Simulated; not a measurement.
# C2LaSi2, r2SCAN with spin-orbit coupling: a self-consistent calculation at fixed positions

Program: an electronic-structure code (development build), plane waves with its own PAW datasets. The cell is a known structure type with other elements put in, at an estimated volume. It was generated, and needn't be a real material.

## Input

Lengths are in Å, energies in eV and positions fractional. Keys for the starting density, mixing and convergence are left out.

```yaml
crystal:
  lattice:
    - [0.0, 4.007316, 0.0]
    - [4.007316, 0.0, 0.0]
    - [2.003658, 2.003658, -4.587326]
  atoms:
    - { symbol: C, position: [0.75, 0.25, 0.5] }
    - { symbol: C, position: [0.25, 0.75, 0.5] }
    - { symbol: La, position: [0.0, 0.0, 0.0] }
    - { symbol: Si, position: [0.375, 0.375, 0.25] }
    - { symbol: Si, position: [0.625, 0.625, 0.75] }
kpoints:
  mp_grid: { grid: [5, 5, 4], shift: [0.0, 0.0, 0.5] }
magnetization:
  noncollinear: true
  spin_orbit: true
scf:
  occupations: { method: gaussian, width: 0.1357 }
hamiltonian:
  pseudopotentials: { kind: paw_fr }
  xc: r2scan
basis:
  ecutwfc: 500
```

## Result

- Free energy: -8027.5431 eV per cell, -1605.5086 eV per atom (its zero depends on the PAW datasets)
- Energy extrapolated to zero smearing: -8027.5312 eV per cell
- Valence electrons: 27
- k-points at the start of the run: 30
- Spin: spinor wavefunctions, with every site's spin moment under 0.01 μB

Electrons near each atom are the smooth valence density's integral over a sphere (radii in Å: C 1.06, La 1.40, Si 1.40). The spheres may overlap, only waves up to 11 Å⁻¹ are summed, and the values aren't ionic charges.

| Atom | Electrons |
|---|---|
| C 1 | 3.46 |
| C 2 | 3.46 |
| La 3 | 8.31 |
| Si 4 | 3.52 |
| Si 5 | 3.52 |

Long-wave Fourier components of the smooth valence density, as its integral over the cell times exp(-iG·r), in electrons:

| h k l | d, Å | Re | Im |
|---|---|---|---|
| 0 0 1 | 4.587 | 0.54 | 0.00 |
| 0 1 0 | 3.672 | 2.97 | 0.00 |
| 0 1 1 | 3.672 | 2.97 | 0.00 |
| 1 0 0 | 3.672 | 2.97 | 0.00 |
| 1 0 1 | 3.672 | 2.97 | 0.00 |
| 1 1 1 | 2.834 | 0.88 | 0.00 |
| 1 -1 0 | 2.834 | 0.89 | 0.00 |
| 0 1 2 | 2.431 | 3.08 | 0.00 |
| 0 1 -1 | 2.431 | 3.08 | 0.00 |
| 1 0 2 | 2.431 | 3.08 | 0.00 |
| 1 0 -1 | 2.431 | 3.08 | 0.00 |
| 1 1 0 | 2.411 | 6.03 | 0.00 |
| 1 1 2 | 2.411 | 6.02 | 0.00 |
| 1 -1 1 | 2.411 | 6.02 | 0.00 |

This state isn't known to be the ground state.
